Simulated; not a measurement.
# Rb2Sr2S2, a composed functional: a self-consistent calculation at fixed positions

Program: an electronic-structure code (development build), plane waves with its own PAW datasets. The cell is a known structure type with other elements put in, at an estimated volume. It was generated, and needn't be a real material.

## Input

Lengths are in Å, energies in eV and positions fractional. Keys for the starting density, mixing and convergence are left out.

```yaml
crystal:
  lattice:
    - [4.879972, 0.0, 0.0]
    - [0.0, 4.879972, 0.0]
    - [0.0, 0.0, 7.855134]
  atoms:
    - { symbol: Rb, position: [0.0, 0.5, 0.6493] }
    - { symbol: Rb, position: [0.5, 0.0, 0.3507] }
    - { symbol: Sr, position: [0.0, 0.0, 0.0] }
    - { symbol: Sr, position: [0.5, 0.5, 0.0] }
    - { symbol: S, position: [0.0, 0.5, 0.2056] }
    - { symbol: S, position: [0.5, 0.0, 0.7944] }
kpoints:
  mp_grid: { grid: [4, 4, 3], shift: [0.5, 0.5, 0.5] }
magnetization:
  spin_polarized: false
scf:
  occupations: { method: fermi_dirac }
  lower_state_search: "off"
hamiltonian:
  pseudopotentials: { kind: paw }
  xc:
    exchange: { pbe: { weight: 1.0, kappa: 1.206, mu: 0.1023 } }
    correlation: { pbe: { weight: 1.0, beta: 0.0708 } }
basis:
  ecutwfc: 420
```

## Result

- Free energy: -15096.1920 eV per cell, -2516.0320 eV per atom (its zero depends on the PAW datasets)
- Energy extrapolated to zero smearing: -15096.0899 eV per cell
- Valence electrons: 50
- k-points at the start of the run: 6
- Spin: not polarised

Electrons near each atom are the smooth valence density's integral over a sphere (radii in Å: Rb 1.40, Sr 1.40, S 1.32). The spheres may overlap, only waves up to 11 Å⁻¹ are summed, and the values aren't ionic charges.

| Atom | Electrons |
|---|---|
| Rb 1 | 7.48 |
| Rb 2 | 7.48 |
| Sr 3 | 8.20 |
| Sr 4 | 8.20 |
| S 5 | 5.28 |
| S 6 | 5.28 |

Long-wave Fourier components of the smooth valence density, as its integral over the cell times exp(-iG·r), in electrons:

| h k l | d, Å | Re | Im |
|---|---|---|---|
| 0 0 1 | 7.855 | 11.2 | 0.00 |
| 0 1 1 | 4.145 | 0.00 | -1.44 |
| 0 1 -1 | 4.145 | 0.00 | 1.44 |
| 1 0 1 | 4.145 | 0.00 | 1.44 |
| 1 0 -1 | 4.145 | 0.00 | -1.44 |
| 0 0 2 | 3.928 | 2.38 | 0.00 |
| 1 1 0 | 3.451 | -5.73 | 0.00 |
| 1 -1 0 | 3.451 | -5.73 | 0.00 |
| 1 1 1 | 3.159 | 13.5 | 0.00 |
| 1 1 -1 | 3.159 | 13.5 | 0.00 |
| 1 -1 1 | 3.159 | 13.5 | 0.00 |
| 1 -1 -1 | 3.159 | 13.5 | 0.00 |
| 0 1 2 | 3.060 | 0.00 | 11.0 |
| 0 1 -2 | 3.060 | 0.00 | -11.0 |

This state isn't known to be the ground state.
